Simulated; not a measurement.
# Y3Au3Mg3, r2SCAN with spin-orbit coupling: a self-consistent calculation at fixed positions

Program: an electronic-structure code (development build), plane waves with its own PAW datasets. The cell is a known structure type with other elements put in, at an estimated volume. It was generated, and needn't be a real material.

## Input

Lengths are in Å, energies in eV and positions fractional. Keys for the starting density, mixing and convergence are left out.

```yaml
crystal:
  lattice:
    - [3.849745, 6.667953, 0.0]
    - [-3.849745, 6.667953, 0.0]
    - [0.0, 0.0, 4.15879]
  atoms:
    - { symbol: "Y", position: [0.595, 0.405, 0.5] }
    - { symbol: "Y", position: [0.405, 0.0, 0.5] }
    - { symbol: "Y", position: [0.0, 0.595, 0.5] }
    - { symbol: Au, position: [0.3333, 0.3334, 0.0] }
    - { symbol: Au, position: [0.6667, 0.6666, 0.0] }
    - { symbol: Au, position: [0.0, 0.0, 0.5] }
    - { symbol: Mg, position: [0.25, 0.75, 0.0] }
    - { symbol: Mg, position: [0.75, 0.0, 0.0] }
    - { symbol: Mg, position: [0.0, 0.25, 0.0] }
kpoints:
  mp_grid: { grid: [3, 3, 4], shift: [0.0, 0.0, 0.5] }
magnetization:
  noncollinear: true
  spin_orbit: true
scf:
  occupations: { method: methfessel_paxton, width: 0.012 }
hamiltonian:
  pseudopotentials: { kind: paw_fr }
  xc: r2scan
basis:
  ecutwfc: 500
```

## Result

- Free energy: -56766.5428 eV per cell, -6307.3936 eV per atom (its zero depends on the PAW datasets)
- Energy extrapolated to zero smearing: -56766.5427 eV per cell
- Valence electrons: 120
- k-points at the start of the run: 8
- Spin: spinor wavefunctions, with every site's spin moment under 0.01 μB

Electrons near each atom are the smooth valence density's integral over a sphere (radii in Å: Y 1.40, Au 1.40, Mg 1.40). The spheres may overlap, only waves up to 11 Å⁻¹ are summed, and the values aren't ionic charges.

| Atom | Electrons |
|---|---|
| Y 1 | 8.71 |
| Y 2 | 8.71 |
| Y 3 | 8.71 |
| Au 4 | 17.91 |
| Au 5 | 17.91 |
| Au 6 | 17.94 |
| Mg 7 | 8.96 |
| Mg 8 | 8.96 |
| Mg 9 | 8.96 |

Long-wave Fourier components of the smooth valence density, as its integral over the cell times exp(-iG·r), in electrons:

| h k l | d, Å | Re | Im |
|---|---|---|---|
| 0 1 0 | 6.668 | 3.11 | 0.00 |
| 1 0 0 | 6.668 | 3.13 | 0.00 |
| 1 1 0 | 6.668 | 3.13 | 0.00 |
| 0 0 1 | 4.159 | 17.8 | 0.00 |
| 1 2 0 | 3.850 | 25.9 | 2.13 |
| 1 -1 0 | 3.850 | 25.9 | 2.13 |
| 2 1 0 | 3.850 | 25.9 | -2.13 |
| 0 1 1 | 3.529 | -15.1 | 0.00 |
| 0 1 -1 | 3.529 | -15.1 | 0.00 |
| 1 0 1 | 3.529 | -15.1 | 0.00 |
| 1 0 -1 | 3.529 | -15.1 | 0.00 |
| 1 1 1 | 3.529 | -15.1 | 0.00 |
| 1 1 -1 | 3.529 | -15.1 | 0.00 |
| 0 2 0 | 3.334 | 2.63 | 0.00 |

This state isn't known to be the ground state.
